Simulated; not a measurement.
# Zr6Li4Ge2, revPBE: a self-consistent calculation at fixed positions

Program: an electronic-structure code (development build), plane waves with its own PAW datasets. The cell is disordered. It was generated, and needn't be a real material.

## Input

Lengths are in Å, energies in eV and positions fractional. Keys for the starting density, mixing and convergence are left out.

```yaml
crystal:
  lattice:
    - [6.561418, -0.166412, -1.01103]
    - [1.193791, 5.068236, -0.801992]
    - [0.54708, -0.716975, 5.629282]
  atoms:
    - { symbol: Zr, position: [0.467503, 0.410869, 0.415961] }
    - { symbol: Zr, position: [0.052812, 0.610992, 0.506432] }
    - { symbol: Zr, position: [0.98121, 0.732326, 0.0005] }
    - { symbol: Zr, position: [0.666724, 0.786021, 0.325581] }
    - { symbol: Zr, position: [0.943806, 0.123821, 0.436101] }
    - { symbol: Zr, position: [0.340234, 0.927124, 0.030947] }
    - { symbol: Li, position: [0.287646, 0.359112, 0.775662] }
    - { symbol: Li, position: [0.648134, 0.152978, 0.708635] }
    - { symbol: Li, position: [0.656967, 0.621648, 0.783367] }
    - { symbol: Li, position: [0.004901, 0.248101, 0.993764] }
    - { symbol: Ge, position: [0.281732, 0.934837, 0.600779] }
    - { symbol: Ge, position: [0.707803, 0.145326, 0.08821] }
kpoints:
  mp_grid: { grid: [3, 4, 3], shift: [0.5, 0.0, 0.5] }
magnetization:
  spin_polarized: false
scf:
  occupations: { method: fermi_dirac }
  lower_state_search: "off"
hamiltonian:
  pseudopotentials: { kind: paw }
  xc: revpbe
basis:
  ecutwfc: 420
```

## Result

- Free energy: -34542.9171 eV per cell, -2878.5764 eV per atom (its zero depends on the PAW datasets)
- Energy extrapolated to zero smearing: -34542.7678 eV per cell
- Valence electrons: 112
- k-points at the start of the run: 19
- Spin: not polarised

Electrons near each atom are the smooth valence density's integral over a sphere (radii in Å: Zr 1.40, Li 1.40, Ge 1.40). The spheres may overlap, only waves up to 11 Å⁻¹ are summed, and the values aren't ionic charges.

| Atom | Electrons |
|---|---|
| Zr 1 | 10.45 |
| Zr 2 | 10.61 |
| Zr 3 | 10.55 |
| Zr 4 | 10.54 |
| Zr 5 | 10.60 |
| Zr 6 | 10.31 |
| Li 7 | 3.44 |
| Li 8 | 3.49 |
| Li 9 | 3.23 |
| Li 10 | 3.36 |
| Ge 11 | 13.53 |
| Ge 12 | 13.61 |

Long-wave Fourier components of the smooth valence density, as its integral over the cell times exp(-iG·r), in electrons:

| h k l | d, Å | Re | Im |
|---|---|---|---|
| 1 0 0 | 6.474 | 1.90 | 1.12 |
| 0 0 1 | 5.521 | -8.69 | -10.3 |
| 0 1 0 | 4.980 | 17.6 | 7.13 |
| 1 1 0 | 4.440 | 6.88 | 4.48 |
| 0 1 -1 | 4.250 | 11.2 | 0.18 |
| 1 0 1 | 4.208 | 15.7 | 13.3 |
| 1 0 -1 | 4.194 | -17.0 | 7.27 |
| 1 1 -1 | 3.894 | -10.5 | 8.20 |
| 1 -1 0 | 3.589 | -11.7 | -6.82 |
| 0 1 1 | 3.317 | 4.76 | -3.23 |
| 1 -1 1 | 3.288 | -0.14 | -5.45 |
| 2 0 0 | 3.237 | -2.96 | 0.42 |
| 1 1 1 | 3.145 | 4.53 | 4.05 |
| 2 1 0 | 3.031 | -18.3 | 8.37 |

This state isn't known to be the ground state.
